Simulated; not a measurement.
# F8Zn2Sr2, r2SCAN: a self-consistent calculation at fixed positions

Program: an electronic-structure code (development build), plane waves with its own PAW datasets. The cell matches entry 1529059 of the Crystallography Open Database, at 1.039 times its volume per atom.

## Input

Lengths are in Å, energies in eV and positions fractional. Keys for the starting density, mixing and convergence are left out.

```yaml
crystal:
  lattice:
    - [-2.75923867, 2.75923867, 5.90389963]
    - [2.75923867, -2.75923867, 5.90389963]
    - [2.75923867, 2.75923867, -5.90389963]
  atoms:
    - { symbol: F, position: [0.227, 0.322, 0.385] }
    - { symbol: F, position: [0.072, 0.187, 0.595] }
    - { symbol: F, position: [0.937, 0.842, 0.615] }
    - { symbol: F, position: [0.592, 0.477, 0.405] }
    - { symbol: F, position: [0.523, 0.928, 0.115] }
    - { symbol: F, position: [0.678, 0.063, 0.905] }
    - { symbol: F, position: [0.813, 0.408, 0.885] }
    - { symbol: F, position: [0.158, 0.773, 0.095] }
    - { symbol: Zn, position: [0.0, 0.0, 0.0] }
    - { symbol: Zn, position: [0.75, 0.25, 0.5] }
    - { symbol: Sr, position: [0.5, 0.5, 0.0] }
    - { symbol: Sr, position: [0.25, 0.75, 0.5] }
kpoints:
  mp_grid: { grid: [4, 4, 5], shift: [0.0, 0.0, 0.5] }
magnetization:
  spin_polarized: false
scf:
  occupations: { method: fermi_dirac, width: 0.0608 }
  lower_state_search: "off"
hamiltonian:
  pseudopotentials: { kind: paw }
  xc: r2scan
basis:
  ecutwfc: 500
```

## Result

- Free energy: -20256.3534 eV per cell, -1688.0295 eV per atom (its zero depends on the PAW datasets)
- Energy extrapolated to zero smearing: -20256.3534 eV per cell
- Valence electrons: 100
- k-points at the start of the run: 42
- Spin: not polarised

Electrons near each atom are the smooth valence density's integral over a sphere (radii in Å: F 0.96, Zn 1.40, Sr 1.40). The spheres may overlap, only waves up to 11 Å⁻¹ are summed, and the values aren't ionic charges.

| Atom | Electrons |
|---|---|
| F 1 | 6.77 |
| F 2 | 6.77 |
| F 3 | 6.77 |
| F 4 | 6.77 |
| F 5 | 6.77 |
| F 6 | 6.77 |
| F 7 | 6.77 |
| F 8 | 6.77 |
| Zn 9 | 12.57 |
| Zn 10 | 12.57 |
| Sr 11 | 7.94 |
| Sr 12 | 7.94 |

Long-wave Fourier components of the smooth valence density, as its integral over the cell times exp(-iG·r), in electrons:

| h k l | d, Å | Re | Im |
|---|---|---|---|
| 0 1 0 | 4.999 | 7.25 | -7.25 |
| 0 1 -1 | 4.999 | 7.25 | 7.25 |
| 1 0 0 | 4.999 | 7.25 | 7.25 |
| 1 0 -1 | 4.999 | 7.25 | -7.25 |
| 2 0 -1 | 3.255 | 28.5 | 0.00 |
| 0 2 -1 | 3.255 | 28.5 | 0.00 |
| 1 1 0 | 3.255 | 28.5 | 0.00 |
| 1 1 -2 | 3.255 | 28.5 | 0.00 |
| 2 1 -2 | 3.204 | 10.1 | 10.1 |
| 1 2 -2 | 3.204 | 10.1 | -10.1 |
| 1 2 -1 | 3.204 | 10.1 | 10.1 |
| 2 1 -1 | 3.204 | 10.1 | -10.1 |
| 2 2 -2 | 2.952 | 5.03 | 0.00 |
| 1 -1 1 | 2.759 | -1.76 | 0.00 |

This state isn't known to be the ground state.
